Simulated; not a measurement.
# Cu2P2Na4, PBE with spin-orbit coupling: a self-consistent calculation at fixed positions

Program: an electronic-structure code (development build), plane waves with its own PAW datasets. The cell is strained, with displaced atoms. It was generated, and needn't be a real material.

## Input

Lengths are in Å, energies in eV and positions fractional. Keys for the starting density, mixing and convergence are left out.

```yaml
crystal:
  lattice:
    - [4.253429, 3.587477, 0.02632]
    - [4.258326, -3.593559, 0.120549]
    - [-0.089781, 0.071549, -5.225554]
  atoms:
    - { symbol: Cu, position: [0.494372, 0.504389, 0.990457], spin: 1, spin_axis: [-0.01718, 0.01369, -0.99976] }
    - { symbol: Cu, position: [0.495792, 0.492135, 0.494808], spin: 1, spin_axis: [-0.01718, 0.01369, -0.99976] }
    - { symbol: P, position: [0.243062, 0.756119, 0.754653] }
    - { symbol: P, position: [0.764923, 0.231536, 0.254545] }
    - { symbol: Na, position: [0.679463, 0.96759, 0.774054] }
    - { symbol: Na, position: [0.330674, 0.036355, 0.236614] }
    - { symbol: Na, position: [0.956074, 0.691507, 0.24687] }
    - { symbol: Na, position: [0.043525, 0.326468, 0.77398] }
kpoints:
  mp_grid: { grid: [4, 4, 4], shift: [0.0, 0.0, 0.0] }
magnetization:
  noncollinear: true
  spin_orbit: true
scf:
  occupations: { method: fermi_dirac, width: 0.0687 }
hamiltonian:
  pseudopotentials: { kind: paw_fr }
  xc: pbe
basis:
  ecutwfc: 420
```

## Result

- Free energy: -20711.0639 eV per cell, -2588.8830 eV per atom (its zero depends on the PAW datasets)
- Energy extrapolated to zero smearing: -20711.0637 eV per cell
- Valence electrons: 84
- k-points at the start of the run: 64
- Spin: spinor wavefunctions, with every site's spin moment under 0.01 μB

Electrons near each atom are the smooth valence density's integral over a sphere (radii in Å: Cu 1.40, P 1.39, Na 1.40). The spheres may overlap, only waves up to 11 Å⁻¹ are summed, and the values aren't ionic charges.

| Atom | Electrons |
|---|---|
| Cu 1 | 18.64 |
| Cu 2 | 18.68 |
| P 3 | 4.61 |
| P 4 | 4.52 |
| Na 5 | 8.31 |
| Na 6 | 8.32 |
| Na 7 | 8.31 |
| Na 8 | 8.30 |

Long-wave Fourier components of the smooth valence density, as the integral over the cell of the density times exp(-iG·r), in electrons:

| h k l | d, Å | Re | Im |
|---|---|---|---|
| 0 1 0 | 5.489 | -25.2 | -0.19 |
| 1 0 0 | 5.485 | -26.2 | -0.83 |
| 0 0 1 | 5.222 | 3.18 | 0.32 |
| 1 1 0 | 4.254 | 20.1 | 2.43 |
| 0 1 -1 | 3.866 | -3.22 | 2.05 |
| 1 0 -1 | 3.785 | 3.76 | 0.11 |
| 1 0 1 | 3.779 | -2.90 | -0.32 |
| 0 1 1 | 3.705 | 5.67 | -0.73 |
| 1 -1 0 | 3.590 | 20.3 | 0.92 |
| 1 1 -1 | 3.355 | -1.79 | -1.68 |
| 1 1 1 | 3.244 | -1.73 | -0.87 |
| 1 -1 1 | 2.996 | -26.0 | 2.42 |
| 1 -1 -1 | 2.922 | 24.4 | 2.63 |
| 0 2 0 | 2.744 | 28.3 | 1.05 |

This state isn't known to be the ground state.
